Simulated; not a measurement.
# Sr2Ti2O6, PBE +U: a self-consistent calculation at fixed positions

Program: an electronic-structure code (development build), plane waves with its own PAW datasets. The cell matches entry 9006864 of the Crystallography Open Database, at 0.975 times its volume per atom.

## Input

Lengths are in Å, energies in eV and positions fractional. Keys for the starting density, mixing and convergence are left out.

```yaml
crystal:
  lattice:
    - [3.8723212, 0.0, 3.8723212]
    - [0.0, 3.8723212, 0.0]
    - [3.8723212, 0.0, -3.8723212]
  atoms:
    - { symbol: Sr, position: [0.0, 0.5, 0.5] }
    - { symbol: Sr, position: [0.5, 0.5, 0.0] }
    - { symbol: Ti, position: [0.0, 0.0, 0.0] }
    - { symbol: Ti, position: [0.5, 0.0, 0.5] }
    - { symbol: O, position: [0.25, 0.0, 0.25] }
    - { symbol: O, position: [0.75, 0.0, 0.75] }
    - { symbol: O, position: [0.0, 0.5, 0.0] }
    - { symbol: O, position: [0.5, 0.5, 0.5] }
    - { symbol: O, position: [0.25, 0.0, 0.75] }
    - { symbol: O, position: [0.75, 0.0, 0.25] }
kpoints:
  mp_grid: { grid: [4, 5, 4], shift: [0.5, 0.0, 0.5] }
magnetization:
  spin_polarized: false
scf:
  occupations: { method: fermi_dirac }
hamiltonian:
  pseudopotentials: { kind: paw }
  xc: pbe
  hubbard:
    projectors: all-electron-ortho-atomic
    sites: [{ species: Ti, l: d, u: 6.67, j: 0.77 }]
basis:
  ecutwfc: 420
```

## Result

- Free energy: -15498.6049 eV per cell, -1549.8605 eV per atom (its zero depends on the PAW datasets)
- Energy extrapolated to zero smearing: -15498.6049 eV per cell
- Valence electrons: 80
- k-points at the start of the run: 9
- Spin: not polarised

Electrons near each atom are the smooth valence density's integral over a sphere (radii in Å: Sr 1.40, Ti 1.40, O 0.95). The spheres may overlap, only waves up to 11 Å⁻¹ are summed, and the values aren't ionic charges.

| Atom | Electrons |
|---|---|
| Sr 1 | 8.10 |
| Sr 2 | 8.10 |
| Ti 3 | 12.10 |
| Ti 4 | 12.10 |
| O 5 | 5.79 |
| O 6 | 5.79 |
| O 7 | 5.79 |
| O 8 | 5.79 |
| O 9 | 5.79 |
| O 10 | 5.79 |

Eigenvalues of the Hubbard occupation matrices (for one spin):

- Ti 3 3d: 0.16 0.16 0.16 0.30 0.30
- Ti 4 3d: 0.16 0.16 0.16 0.30 0.30

Long-wave Fourier components of the smooth valence density, as its integral over the cell times exp(-iG·r), in electrons:

| h k l | d, Å | Re | Im |
|---|---|---|---|
| 0 1 0 | 3.872 | 15.0 | 0.00 |
| 1 0 1 | 3.872 | 15.0 | 0.00 |
| 1 0 -1 | 3.872 | 15.0 | 0.00 |
| 0 0 2 | 2.738 | 12.8 | 0.00 |
| 1 1 1 | 2.738 | 12.8 | 0.00 |
| 1 1 -1 | 2.738 | 12.8 | 0.00 |
| 1 -1 1 | 2.738 | 12.8 | 0.00 |
| 1 -1 -1 | 2.738 | 12.8 | 0.00 |
| 2 0 0 | 2.738 | 12.8 | 0.00 |
| 0 1 2 | 2.236 | -16.3 | 0.00 |
| 0 1 -2 | 2.236 | -16.3 | 0.00 |
| 2 1 0 | 2.236 | -16.3 | 0.00 |
| 2 -1 0 | 2.236 | -16.3 | 0.00 |
| 0 2 0 | 1.936 | 30.8 | 0.00 |

This state isn't known to be the ground state.
